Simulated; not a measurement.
# K2NaF6Mo, r2SCAN: a self-consistent calculation at fixed positions

Program: an electronic-structure code (development build), plane waves with its own PAW datasets. The cell is strained, with displaced atoms. It was generated, and needn't be a real material.

## Input

Lengths are in Å, energies in eV and positions fractional. Keys for the starting density, mixing and convergence are left out.

```yaml
crystal:
  lattice:
    - [0.037047, 4.005596, 4.246025]
    - [4.221996, 0.013127, 4.269945]
    - [4.238549, 4.046069, -0.003426]
  atoms:
    - { symbol: K, position: [0.248077, 0.253409, 0.253036] }
    - { symbol: K, position: [0.725824, 0.767309, 0.749914] }
    - { symbol: Na, position: [0.524049, 0.49917, 0.503311] }
    - { symbol: F, position: [0.752816, 0.212491, 0.272835] }
    - { symbol: F, position: [0.205084, 0.749807, 0.261925] }
    - { symbol: F, position: [0.227628, 0.783022, 0.74417] }
    - { symbol: F, position: [0.786111, 0.23012, 0.768077] }
    - { symbol: F, position: [0.227032, 0.237008, 0.803417] }
    - { symbol: F, position: [0.741007, 0.746337, 0.245177] }
    - { symbol: Mo, position: [0.01046, 0.036484, 0.958388] }
kpoints:
  mp_grid: { grid: [4, 4, 4], shift: [0.5, 0.0, 0.0] }
magnetization:
  spin_polarized: false
scf:
  occupations: { method: fermi_dirac }
  lower_state_search: "off"
hamiltonian:
  pseudopotentials: { kind: paw }
  xc: r2scan
basis:
  ecutwfc: 500
```

## Result

- Free energy: -14406.7880 eV per cell, -1440.6788 eV per atom (its zero depends on the PAW datasets)
- Energy extrapolated to zero smearing: -14406.6578 eV per cell
- Valence electrons: 83
- k-points at the start of the run: 32
- Spin: not polarised

Electrons near each atom are the smooth valence density's integral over a sphere (radii in Å: K 1.40, Na 1.40, F 0.96, Mo 1.40). The spheres may overlap, only waves up to 11 Å⁻¹ are summed, and the values aren't ionic charges.

| Atom | Electrons |
|---|---|
| K 1 | 7.82 |
| K 2 | 7.82 |
| Na 3 | 8.74 |
| F 4 | 6.75 |
| F 5 | 6.76 |
| F 6 | 6.79 |
| F 7 | 6.97 |
| F 8 | 6.86 |
| F 9 | 6.74 |
| Mo 10 | 14.08 |

Long-wave Fourier components of the smooth valence density, as the integral over the cell of the density times exp(-iG·r), in electrons:

| h k l | d, Å | Re | Im |
|---|---|---|---|
| 0 0 1 | 4.828 | 3.79 | 2.31 |
| 1 1 1 | 4.821 | 5.50 | 0.89 |
| 0 1 0 | 4.800 | 7.25 | -2.15 |
| 1 0 0 | 4.764 | 6.81 | 0.60 |
| 1 1 0 | 4.260 | 16.4 | -4.07 |
| 0 1 1 | 4.211 | 16.9 | 0.03 |
| 1 0 1 | 4.019 | 17.2 | -0.02 |
| 1 2 1 | 3.002 | 13.3 | -3.99 |
| 1 0 -1 | 2.987 | 13.0 | -5.08 |
| 0 1 -1 | 2.933 | 12.3 | -7.18 |
| 1 1 2 | 2.927 | 12.6 | 0.27 |
| 2 1 1 | 2.913 | 13.9 | -2.39 |
| 1 -1 0 | 2.889 | 13.5 | 1.99 |
| 1 2 0 | 2.557 | 0.58 | -2.52 |

This state isn't known to be the ground state.
